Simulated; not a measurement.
# F2Ba2O2Pd, PBE: a self-consistent calculation at fixed positions

Program: an electronic-structure code (development build), plane waves with its own PAW datasets. The cell matches entry 7117865 of the Crystallography Open Database, at 0.979 times its volume per atom.

## Input

Lengths are in Å, energies in eV and positions fractional. Keys for the starting density, mixing and convergence are left out.

```yaml
crystal:
  lattice:
    - [0.0, 4.110587, 0.0]
    - [4.110587, 0.0, 0.0]
    - [2.055293, 2.055293, -6.973391]
  atoms:
    - { symbol: F, position: [0.75, 0.25, 0.5] }
    - { symbol: F, position: [0.25, 0.75, 0.5] }
    - { symbol: Ba, position: [0.3652, 0.3652, 0.2696] }
    - { symbol: Ba, position: [0.6348, 0.6348, 0.7304] }
    - { symbol: O, position: [0.5, 0.0, 0.0] }
    - { symbol: O, position: [0.0, 0.5, 0.0] }
    - { symbol: Pd, position: [0.0, 0.0, 0.0] }
kpoints:
  mp_grid: { grid: [5, 5, 3], shift: [0.0, 0.0, 0.0] }
magnetization:
  spin_polarized: false
scf:
  occupations: { method: fermi_dirac }
  lower_state_search: "off"
hamiltonian:
  pseudopotentials: { kind: paw }
  xc: pbe
basis:
  ecutwfc: 420
```

## Result

- Free energy: -21630.6657 eV per cell, -3090.0951 eV per atom (its zero depends on the PAW datasets)
- Energy extrapolated to zero smearing: -21630.6183 eV per cell
- Valence electrons: 64
- k-points at the start of the run: 24
- Spin: not polarised

Electrons near each atom are the smooth valence density's integral over a sphere (radii in Å: F 0.96, Ba 1.40, O 0.95, Pd 1.40). The spheres may overlap, only waves up to 11 Å⁻¹ are summed, and the values aren't ionic charges.

| Atom | Electrons |
|---|---|
| F 1 | 6.72 |
| F 2 | 6.72 |
| Ba 3 | 7.43 |
| Ba 4 | 7.43 |
| O 5 | 5.64 |
| O 6 | 5.64 |
| Pd 7 | 17.46 |

Long-wave Fourier components of the smooth valence density, as its integral over the cell times exp(-iG·r), in electrons:

| h k l | d, Å | Re | Im |
|---|---|---|---|
| 0 0 1 | 6.973 | 12.5 | 0.00 |
| 0 1 0 | 3.943 | 6.79 | 0.00 |
| 0 1 1 | 3.943 | 6.79 | 0.00 |
| 1 0 0 | 3.943 | 6.79 | 0.00 |
| 1 0 1 | 3.943 | 6.79 | 0.00 |
| 0 0 2 | 3.487 | 25.9 | 0.00 |
| 0 1 2 | 3.079 | 17.8 | 0.00 |
| 1 0 -1 | 3.079 | 17.8 | 0.00 |
| 0 1 -1 | 3.079 | 17.8 | 0.00 |
| 1 0 2 | 3.079 | 17.8 | 0.00 |
| 1 1 1 | 2.907 | -1.89 | 0.00 |
| 1 -1 0 | 2.907 | -1.89 | 0.00 |
| 1 1 0 | 2.683 | 12.0 | 0.00 |
| 1 1 2 | 2.683 | 12.0 | 0.00 |

This state isn't known to be the ground state.
